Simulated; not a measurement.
# ReCo, PBE: a self-consistent calculation at fixed positions

Program: an electronic-structure code (development build), plane waves with its own PAW datasets. The system is an isolated atom, molecule or cluster in a periodic box.

## Input

Lengths are in Å, energies in eV and positions fractional. Keys for the starting density, mixing and convergence are left out.

```yaml
crystal:
  lattice:
    - [10.859498, 0.0, 0.0]
    - [0.0, 10.859498, 0.0]
    - [0.0, 0.0, 10.859498]
  atoms:
    - { symbol: Re, position: [0.5, 0.5, 0.341861488], spin: 5.0 }
    - { symbol: Co, position: [0.5, 0.5, 0.658138512], spin: -3.0 }
kpoints:
  mp_grid: { grid: [1, 1, 1], shift: [0.0, 0.0, 0.0] }
magnetization:
  spin_polarized: true
scf:
  occupations: { method: gaussian, width: 0.0245 }
hamiltonian:
  pseudopotentials: { kind: paw }
  xc: pbe
basis:
  ecutwfc: 420
```

## Result

- Free energy: -15982.0245 eV per cell, -7991.0123 eV per atom (its zero depends on the PAW datasets)
- Energy extrapolated to zero smearing: -15982.0245 eV per cell
- Valence electrons: 32
- k-points at the start of the run: 1 (the crystal's symmetry wasn't imposed)
- Spin: collinear
- Total spin moment of the cell: about 8.0 μB

Electrons near each atom are the smooth valence density's integral over a sphere (radii in Å: Re 1.40, Co 1.39). The spheres may overlap, only waves up to 11 Å⁻¹ are summed, and the values aren't ionic charges. The spin moments are the program's own, from other spheres that don't overlap.

| Atom | Electrons | Spin moment, μB |
|---|---|---|
| Re 1 | 12.93 | 4.46 |
| Co 2 | 15.75 | 2.57 |

Long-wave Fourier components of the smooth valence density, as its integral over the cell times exp(-iG·r), in electrons:

| h k l | d, Å | Re | Im |
|---|---|---|---|
| 0 0 1 | 10.860 | -16.8 | 2.05 |
| 0 1 0 | 10.860 | -30.7 | 0.00 |
| 1 0 0 | 10.860 | -30.7 | 0.00 |
| 0 1 1 | 7.679 | 16.1 | -2.25 |
| 0 1 -1 | 7.679 | 16.1 | 2.25 |
| 1 0 1 | 7.679 | 16.1 | -2.25 |
| 1 0 -1 | 7.679 | 16.1 | 2.25 |
| 1 1 0 | 7.679 | 29.5 | 0.00 |
| 1 -1 0 | 7.679 | 29.5 | 0.00 |
| 1 1 1 | 6.270 | -15.5 | 2.43 |
| 1 1 -1 | 6.270 | -15.5 | -2.43 |
| 1 -1 1 | 6.270 | -15.5 | 2.43 |
| 1 -1 -1 | 6.270 | -15.5 | -2.43 |
| 0 0 2 | 5.430 | -10.9 | -2.95 |

This state isn't known to be the ground state.
